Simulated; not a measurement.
# CrMnF5, r2SCAN: a self-consistent calculation at fixed positions

Program: an electronic-structure code (development build), plane waves with its own PAW datasets. The cell is a known structure type with other elements put in, at an estimated volume. It was generated, and needn't be a real material.

## Input

Lengths are in Å, energies in eV and positions fractional. Keys for the starting density, mixing and convergence are left out.

```yaml
crystal:
  lattice:
    - [0.0, 0.0, 3.46188045]
    - [3.55079729, -2.99140474, 1.73094022]
    - [3.55079729, 2.99140474, -1.73094022]
  atoms:
    - { symbol: Cr, position: [0.0, 0.0, 0.0], spin: 3.0 }
    - { symbol: Mn, position: [0.0, 0.5, 0.5], spin: -4.5 }
    - { symbol: F, position: [0.0, 0.74, 0.74] }
    - { symbol: F, position: [0.0, 0.26, 0.26] }
    - { symbol: F, position: [0.5, 0.5, 0.5] }
    - { symbol: F, position: [0.71, 0.79, 0.21] }
    - { symbol: F, position: [0.29, 0.21, 0.79] }
kpoints:
  mp_grid: { grid: [6, 4, 4], shift: [0.5, 0.0, 0.0] }
magnetization:
  spin_polarized: true
scf:
  occupations: { method: fermi_dirac }
hamiltonian:
  pseudopotentials: { kind: paw }
  xc: r2scan
basis:
  ecutwfc: 500
```

## Result

- Free energy: -11337.2992 eV per cell, -1619.6142 eV per atom (its zero depends on the PAW datasets)
- Energy extrapolated to zero smearing: -11337.2626 eV per cell
- Valence electrons: 64
- k-points at the start of the run: 30
- Spin: collinear
- Total spin moment of the cell: about 2.0 μB

Electrons near each atom are the smooth valence density's integral over a sphere (radii in Å: Cr 1.40, Mn 1.40, F 0.96). The spheres may overlap, only waves up to 11 Å⁻¹ are summed, and the values aren't ionic charges. The spin moments are the program's own, from other spheres that don't overlap.

| Atom | Electrons | Spin moment, μB |
|---|---|---|
| Cr 1 | 13.74 | 2.93 |
| Mn 2 | 18.40 | -1.45 |
| F 3 | 6.91 | -0.02 |
| F 4 | 6.91 | -0.02 |
| F 5 | 6.95 | -0.04 |
| F 6 | 6.87 | 0.00 |
| F 7 | 6.87 | 0.00 |

Long-wave Fourier components of the smooth valence density, as its integral over the cell times exp(-iG·r), in electrons:

| h k l | d, Å | Re | Im |
|---|---|---|---|
| 0 1 0 | 4.575 | -4.96 | 0.00 |
| 0 0 1 | 4.575 | -4.96 | 0.00 |
| 0 1 1 | 3.551 | 27.4 | 0.00 |
| 1 0 -1 | 3.112 | -7.17 | 0.00 |
| 1 1 0 | 3.112 | -7.17 | 0.00 |
| 1 0 0 | 2.996 | 22.3 | 0.00 |
| 1 1 -1 | 2.996 | 22.3 | 0.00 |
| 0 1 -1 | 2.991 | 26.4 | 0.00 |
| 1 1 1 | 2.290 | 0.33 | 0.00 |
| 1 2 0 | 2.290 | 0.33 | 0.00 |
| 1 -1 -1 | 2.290 | 0.33 | 0.00 |
| 1 0 -2 | 2.290 | 0.33 | 0.00 |
| 0 2 0 | 2.288 | 3.70 | 0.00 |
| 0 0 2 | 2.288 | 3.70 | 0.00 |

This state isn't known to be the ground state.
